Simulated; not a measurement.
# La3In, PBE: a self-consistent calculation at fixed positions

Program: an electronic-structure code (development build), plane waves with its own PAW datasets. The cell is strained, with displaced atoms. It was generated, and needn't be a real material.

## Input

Lengths are in Å, energies in eV and positions fractional. Keys for the starting density, mixing and convergence are left out.

```yaml
crystal:
  lattice:
    - [4.945984, 0.002175, -0.004984]
    - [0.002175, 4.955588, -3.5e-05]
    - [-0.004984, -3.5e-05, 4.952962]
  atoms:
    - { symbol: La, position: [0.997293, 0.502765, 0.504059] }
    - { symbol: La, position: [0.490688, 0.995537, 0.508521] }
    - { symbol: La, position: [0.476157, 0.506057, 0.994204] }
    - { symbol: In, position: [0.999802, 0.002174, 0.003683] }
kpoints:
  mp_grid: { grid: [4, 4, 4], shift: [0.5, 0.0, 0.5] }
magnetization:
  spin_polarized: false
scf:
  occupations: { method: fermi_dirac, width: 0.1071 }
  lower_state_search: "off"
hamiltonian:
  pseudopotentials: { kind: paw }
  xc: pbe
basis:
  ecutwfc: 420
```

## Result

- Free energy: -24349.3299 eV per cell, -6087.3325 eV per atom (its zero depends on the PAW datasets)
- Energy extrapolated to zero smearing: -24349.2367 eV per cell
- Valence electrons: 46
- k-points at the start of the run: 32
- Spin: not polarised

Electrons near each atom are the smooth valence density's integral over a sphere (radii in Å: La 1.40, In 1.40). The spheres may overlap, only waves up to 11 Å⁻¹ are summed, and the values aren't ionic charges.

| Atom | Electrons |
|---|---|
| La 1 | 8.35 |
| La 2 | 8.34 |
| La 3 | 8.35 |
| In 4 | 11.54 |

Long-wave Fourier components of the smooth valence density, as its integral over the cell times exp(-iG·r), in electrons:

| h k l | d, Å | Re | Im |
|---|---|---|---|
| 0 1 0 | 4.956 | 3.15 | 0.47 |
| 0 0 1 | 4.953 | 3.16 | 0.61 |
| 1 0 0 | 4.946 | 3.25 | -1.40 |
| 1 0 -1 | 3.503 | 3.59 | 0.00 |
| 0 1 -1 | 3.503 | 3.62 | 0.09 |
| 0 1 1 | 3.503 | 3.58 | -0.40 |
| 1 1 0 | 3.502 | 3.58 | 0.02 |
| 1 -1 0 | 3.499 | 3.51 | 0.74 |
| 1 0 1 | 3.496 | 3.68 | -1.05 |
| 1 1 -1 | 2.861 | 18.0 | 0.94 |
| 1 -1 -1 | 2.860 | 18.0 | 1.33 |
| 1 1 1 | 2.858 | 18.0 | 0.30 |
| 1 -1 1 | 2.856 | 17.9 | 0.69 |
| 0 2 0 | 2.478 | 14.2 | -0.33 |

This state isn't known to be the ground state.
